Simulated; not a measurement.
# B2Os3Lu, LDA +U: a self-consistent calculation at fixed positions

Program: an electronic-structure code (development build), plane waves with its own PAW datasets. The cell is strained, with displaced atoms. It was generated, and needn't be a real material.

## Input

Lengths are in Å, energies in eV and positions fractional. Keys for the starting density, mixing and convergence are left out.

```yaml
crystal:
  lattice:
    - [5.44256, -0.011803, -0.038724]
    - [-2.731502, 4.708056, 0.031716]
    - [-0.02175, 0.008013, 3.043228]
  atoms:
    - { symbol: B, position: [0.367015, 0.699116, 0.992871] }
    - { symbol: B, position: [0.689504, 0.350176, 0.998] }
    - { symbol: Os, position: [0.521461, 0.012599, 0.485419] }
    - { symbol: Os, position: [0.486608, 0.508213, 0.475988] }
    - { symbol: Os, position: [0.02427, 0.521547, 0.531561] }
    - { symbol: Lu, position: [0.001371, 0.979004, 0.02234] }
kpoints:
  mp_grid: { grid: [4, 4, 6], shift: [0.0, 0.0, 0.5] }
magnetization:
  spin_polarized: true
  magnetic_field: -213.61
scf:
  occupations: { method: fermi_dirac }
hamiltonian:
  pseudopotentials: { kind: paw }
  xc: lda
  hubbard: { projectors: atomic, sites: [{ species: Os, l: d, u_eff: 3.85 }] }
basis:
  ecutwfc: 420
```

## Result

- Free energy: -48141.2172 eV per cell, -8023.5362 eV per atom (its zero depends on the PAW datasets)
- Energy extrapolated to zero smearing: -48141.1645 eV per cell
- Valence electrons: 79
- k-points at the start of the run: 48
- Spin: collinear
- Total spin moment of the cell: about -0.1 μB

Electrons near each atom are the smooth valence density's integral over a sphere (radii in Å: B 1.15, Os 1.40, Lu 1.40). The spheres may overlap, only waves up to 11 Å⁻¹ are summed, and the values aren't ionic charges. The spin moments are the program's own, from other spheres that don't overlap.

| Atom | Electrons | Spin moment, μB |
|---|---|---|
| B 1 | 3.52 | 0.00 |
| B 2 | 3.19 | 0.00 |
| Os 3 | 15.44 | -0.01 |
| Os 4 | 15.39 | -0.02 |
| Os 5 | 15.39 | -0.02 |
| Lu 6 | 22.99 | 0.00 |

Long-wave Fourier components of the smooth valence density, as its integral over the cell times exp(-iG·r), in electrons:

| h k l | d, Å | Re | Im |
|---|---|---|---|
| 1 -1 0 | 4.719 | 5.85 | -0.26 |
| 0 1 0 | 4.702 | 6.35 | 4.45 |
| 1 0 0 | 4.702 | 6.14 | -1.06 |
| 0 0 1 | 3.043 | -7.53 | -2.77 |
| 1 -2 0 | 2.721 | 9.50 | -4.86 |
| 2 -1 0 | 2.721 | 9.98 | -4.86 |
| 1 1 0 | 2.711 | 10.3 | 5.59 |
| 1 -1 -1 | 2.575 | 21.9 | 0.47 |
| 1 0 -1 | 2.566 | 21.7 | -0.34 |
| 0 1 1 | 2.561 | 21.7 | -1.86 |
| 0 1 -1 | 2.549 | 21.5 | 4.59 |
| 1 0 1 | 2.543 | 22.0 | 1.91 |
| 1 -1 1 | 2.540 | 21.4 | -7.77 |
| 2 -2 0 | 2.360 | 33.1 | -3.11 |

This state isn't known to be the ground state.
